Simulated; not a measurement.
# Pb2S2Br6, revPBE0: a self-consistent calculation at fixed positions

Program: an electronic-structure code (development build), plane waves with its own PAW datasets. The cell is a known structure type with other elements put in, at an estimated volume. It was generated, and needn't be a real material.

## Input

Lengths are in Å, energies in eV and positions fractional. Keys for the starting density, mixing and convergence are left out.

```yaml
crystal:
  lattice:
    - [5.701177, 0.0, 0.0]
    - [0.0, 6.749029, 0.0]
    - [-2.266841, 0.0, 7.782239]
  atoms:
    - { symbol: Pb, position: [0.6458, 0.25, 0.2806] }
    - { symbol: Pb, position: [0.3542, 0.75, 0.7194] }
    - { symbol: S, position: [0.0857, 0.75, 0.1756] }
    - { symbol: S, position: [0.9143, 0.25, 0.8244] }
    - { symbol: Br, position: [0.7408, 0.75, 0.1409] }
    - { symbol: Br, position: [0.2592, 0.25, 0.8591] }
    - { symbol: Br, position: [0.1996, 0.527, 0.3269] }
    - { symbol: Br, position: [0.8004, 0.027, 0.6731] }
    - { symbol: Br, position: [0.8004, 0.473, 0.6731] }
    - { symbol: Br, position: [0.1996, 0.973, 0.3269] }
kpoints:
  mp_grid: { grid: [2, 2, 2], shift: [0, 0, 0] }
magnetization:
  spin_polarized: false
scf:
  occupations: { method: fermi_dirac }
hamiltonian:
  pseudopotentials: { kind: paw }
  xc: revpbe0
basis:
  ecutwfc: 420
```

## Result

The hybrid ran on the mesh above. Its free energy and density were then corrected to a 4×3×3 mesh, by adding the change that a revPBE run showed between the two meshes.

- Free energy: -42352.9972 eV per cell, -4235.2997 eV per atom (its zero depends on the PAW datasets)
- Valence electrons: 82
- k-points at the start of the run: 8
- Spin: not polarised

Electrons near each atom are the smooth valence density's integral over a sphere (radii in Å: Pb 1.40, S 1.32, Br 1.40). The spheres may overlap, only waves up to 11 Å⁻¹ are summed, and the values aren't ionic charges.

| Atom | Electrons |
|---|---|
| Pb 1 | 11.85 |
| Pb 2 | 11.85 |
| S 3 | 6.64 |
| S 4 | 6.64 |
| Br 5 | 6.55 |
| Br 6 | 6.55 |
| Br 7 | 6.52 |
| Br 8 | 6.52 |
| Br 9 | 6.52 |
| Br 10 | 6.52 |

Long-wave Fourier components of the smooth valence density, as its integral over the cell times exp(-iG·r), in electrons:

| h k l | d, Å | Re | Im |
|---|---|---|---|
| 0 0 1 | 7.782 | -3.71 | 0.00 |
| 1 0 0 | 5.474 | 0.08 | 0.00 |
| 1 0 -1 | 5.216 | -1.02 | 0.00 |
| 0 1 1 | 5.099 | -2.67 | 0.00 |
| 0 1 -1 | 5.099 | 2.67 | 0.00 |
| 1 1 0 | 4.251 | 13.6 | 0.00 |
| 1 -1 0 | 4.251 | -13.6 | 0.00 |
| 1 1 -1 | 4.127 | -25.5 | 0.00 |
| 1 -1 -1 | 4.127 | 25.5 | 0.00 |
| 1 0 1 | 3.983 | 6.39 | 0.00 |
| 0 0 2 | 3.891 | -32.1 | 0.00 |
| 1 0 -2 | 3.697 | -7.30 | 0.00 |
| 1 1 1 | 3.430 | 8.59 | 0.00 |
| 1 -1 1 | 3.430 | -8.59 | 0.00 |

This state isn't known to be the ground state.
